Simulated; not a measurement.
# Te4Rh4Gd4, PBE: a self-consistent calculation at fixed positions

Program: an electronic-structure code (development build), plane waves with its own PAW datasets. The cell is a known structure type with other elements put in, then strained and with its atoms displaced. It was generated, and needn't be a real material.

## Input

Lengths are in Å, energies in eV and positions fractional. Keys for the starting density, mixing and convergence are left out.

```yaml
crystal:
  lattice:
    - [7.508675, -0.06198, -0.055975]
    - [-0.039372, 4.718932, -0.016996]
    - [-0.061153, -0.02923, 8.111506]
  atoms:
    - { symbol: Te, position: [0.316521, 0.236984, 0.408573] }
    - { symbol: Te, position: [0.186763, 0.718597, 0.883241] }
    - { symbol: Te, position: [0.805779, 0.231487, 0.104914] }
    - { symbol: Te, position: [0.675614, 0.751705, 0.586535] }
    - { symbol: Rh, position: [0.203764, 0.278202, 0.085675] }
    - { symbol: Rh, position: [0.311464, 0.774988, 0.593048] }
    - { symbol: Rh, position: [0.718339, 0.194965, 0.402246] }
    - { symbol: Rh, position: [0.826767, 0.736752, 0.927937] }
    - { symbol: Gd, position: [0.007773, 0.224008, 0.7145] }
    - { symbol: Gd, position: [0.487696, 0.819471, 0.203565] }
    - { symbol: Gd, position: [0.499903, 0.252744, 0.785671] }
    - { symbol: Gd, position: [0.012519, 0.773118, 0.312906] }
kpoints:
  mp_grid: { grid: [3, 4, 3], shift: [0.0, 0.0, 0.5] }
magnetization:
  spin_polarized: false
scf:
  occupations: { method: fermi_dirac }
  lower_state_search: "off"
hamiltonian:
  pseudopotentials: { kind: paw }
  xc: pbe
basis:
  ecutwfc: 420
```

## Result

- Free energy: -90842.7282 eV per cell, -7570.2273 eV per atom (its zero depends on the PAW datasets)
- Energy extrapolated to zero smearing: -90840.9574 eV per cell
- Valence electrons: 204
- k-points at the start of the run: 19
- Spin: not polarised

Electrons near each atom are the smooth valence density's integral over a sphere (radii in Å: Te 1.40, Rh 1.40, Gd 1.40). The spheres may overlap, only waves up to 11 Å⁻¹ are summed, and the values aren't ionic charges.

| Atom | Electrons |
|---|---|
| Te 1 | 14.23 |
| Te 2 | 14.28 |
| Te 3 | 14.23 |
| Te 4 | 14.20 |
| Rh 5 | 16.16 |
| Rh 6 | 16.34 |
| Rh 7 | 16.33 |
| Rh 8 | 16.16 |
| Gd 9 | 15.85 |
| Gd 10 | 15.87 |
| Gd 11 | 15.83 |
| Gd 12 | 15.81 |

Long-wave Fourier components of the smooth valence density, as its integral over the cell times exp(-iG·r), in electrons:

| h k l | d, Å | Re | Im |
|---|---|---|---|
| 0 0 1 | 8.111 | -2.25 | 0.00 |
| 1 0 0 | 7.507 | 0.93 | -3.67 |
| 1 0 -1 | 5.551 | 12.8 | -0.15 |
| 1 0 1 | 5.468 | 21.9 | 0.73 |
| 0 1 0 | 4.718 | 13.5 | -0.57 |
| 0 1 -1 | 4.092 | -4.11 | 6.22 |
| 0 1 1 | 4.065 | -15.1 | -11.3 |
| 0 0 2 | 4.055 | -5.30 | 1.77 |
| 1 -1 0 | 4.025 | -6.68 | 4.54 |
| 1 1 0 | 3.965 | -3.13 | 6.72 |
| 2 0 0 | 3.754 | -19.4 | 4.68 |
| 1 -1 -1 | 3.608 | 1.01 | -5.90 |
| 1 -1 1 | 3.603 | 8.03 | 5.35 |
| 1 0 -2 | 3.591 | 5.12 | -4.38 |

This state isn't known to be the ground state.
